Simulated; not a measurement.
# TiOW4C4, PBE +U: a self-consistent calculation at fixed positions

Program: an electronic-structure code (development build), plane waves with its own PAW datasets. The cell is a stack of two films. It was generated, and needn't be a real material.

## Input

Lengths are in Å, energies in eV and positions fractional. Keys for the starting density, mixing and convergence are left out.

```yaml
crystal:
  lattice:
    - [2.956243, -0.033584, -0.050697]
    - [1.507205, -2.589909, -0.000782]
    - [-0.251001, -0.140444, 14.641958]
  atoms:
    - { symbol: Ti, position: [0.222699, 0.219481, 0.127959], spin: 1.0 }
    - { symbol: O, position: [0.543241, 0.579955, 0.047211], spin: 0.0 }
    - { symbol: W, position: [0.764559, 0.018569, 0.353161], spin: 1.0 }
    - { symbol: W, position: [0.742016, 0.036471, 0.536156], spin: 1.0 }
    - { symbol: W, position: [0.779739, 0.056738, 0.729756], spin: 1.0 }
    - { symbol: W, position: [0.710128, 0.112504, 0.920686], spin: 1.0 }
    - { symbol: C, position: [0.419015, 0.761234, 0.249212], spin: 0.0 }
    - { symbol: C, position: [0.412918, 0.723364, 0.438873], spin: 0.0 }
    - { symbol: C, position: [0.434897, 0.755572, 0.631572], spin: 0.0 }
    - { symbol: C, position: [0.430428, 0.814017, 0.828249], spin: 0.0 }
kpoints:
  mp_grid: { grid: [7, 7, 2], shift: [0.5, 0.0, 0.0] }
magnetization:
  spin_polarized: true
scf:
  occupations: { method: fermi_dirac, width: 0.0119 }
hamiltonian:
  pseudopotentials: { kind: paw }
  xc: pbe
  hubbard:
    projectors: all-electron-ortho-atomic
    sites:
      - { species: Ti, l: d, u: 3.22, j: 0.61 }
      - { species: W, l: d, u: 1.85, j: 0.67 }
basis:
  ecutwfc: 420
```

## Result

- Free energy: -45600.8151 eV per cell, -4560.0815 eV per atom (its zero depends on the PAW datasets)
- Energy extrapolated to zero smearing: -45600.8143 eV per cell
- Valence electrons: 90
- k-points at the start of the run: 50
- Spin: collinear
- Total spin moment of the cell: about 0.0 μB

Electrons near each atom are the smooth valence density's integral over a sphere (radii in Å: Ti 1.40, O 0.95, W 1.40, C 1.06). The spheres may overlap, only waves up to 11 Å⁻¹ are summed, and the values aren't ionic charges. The spin moments are the program's own, from other spheres that don't overlap.

| Atom | Electrons | Spin moment, μB |
|---|---|---|
| Ti 1 | 11.23 | 0.55 |
| O 2 | 5.74 | -0.05 |
| W 3 | 12.95 | -0.01 |
| W 4 | 12.93 | 0.00 |
| W 5 | 12.84 | -0.01 |
| W 6 | 12.68 | -0.28 |
| C 7 | 3.72 | -0.09 |
| C 8 | 4.19 | -0.01 |
| C 9 | 4.04 | 0.00 |
| C 10 | 4.09 | 0.02 |

Long-wave Fourier components of the smooth valence density, as its integral over the cell times exp(-iG·r), in electrons:

| h k l | d, Å | Re | Im |
|---|---|---|---|
| 0 0 1 | 14.633 | -1.89 | 2.98 |
| 0 0 2 | 7.317 | 3.38 | 1.72 |
| 0 0 3 | 4.878 | 0.49 | -4.90 |
| 0 0 4 | 3.658 | -5.55 | -2.28 |
| 0 0 5 | 2.927 | -12.8 | 16.4 |
| 1 1 0 | 2.588 | 7.74 | 10.2 |
| 0 1 0 | 2.572 | 20.4 | -4.79 |
| 1 1 -1 | 2.557 | 3.10 | -14.0 |
| 0 1 1 | 2.542 | -8.35 | -1.02 |
| 1 1 1 | 2.539 | -8.81 | -1.54 |
| 1 0 0 | 2.537 | -9.56 | 14.4 |
| 0 1 -1 | 2.525 | -7.19 | -11.0 |
| 1 0 -1 | 2.516 | 6.77 | -6.93 |
| 1 0 1 | 2.483 | -11.5 | -7.34 |

This state isn't known to be the ground state.
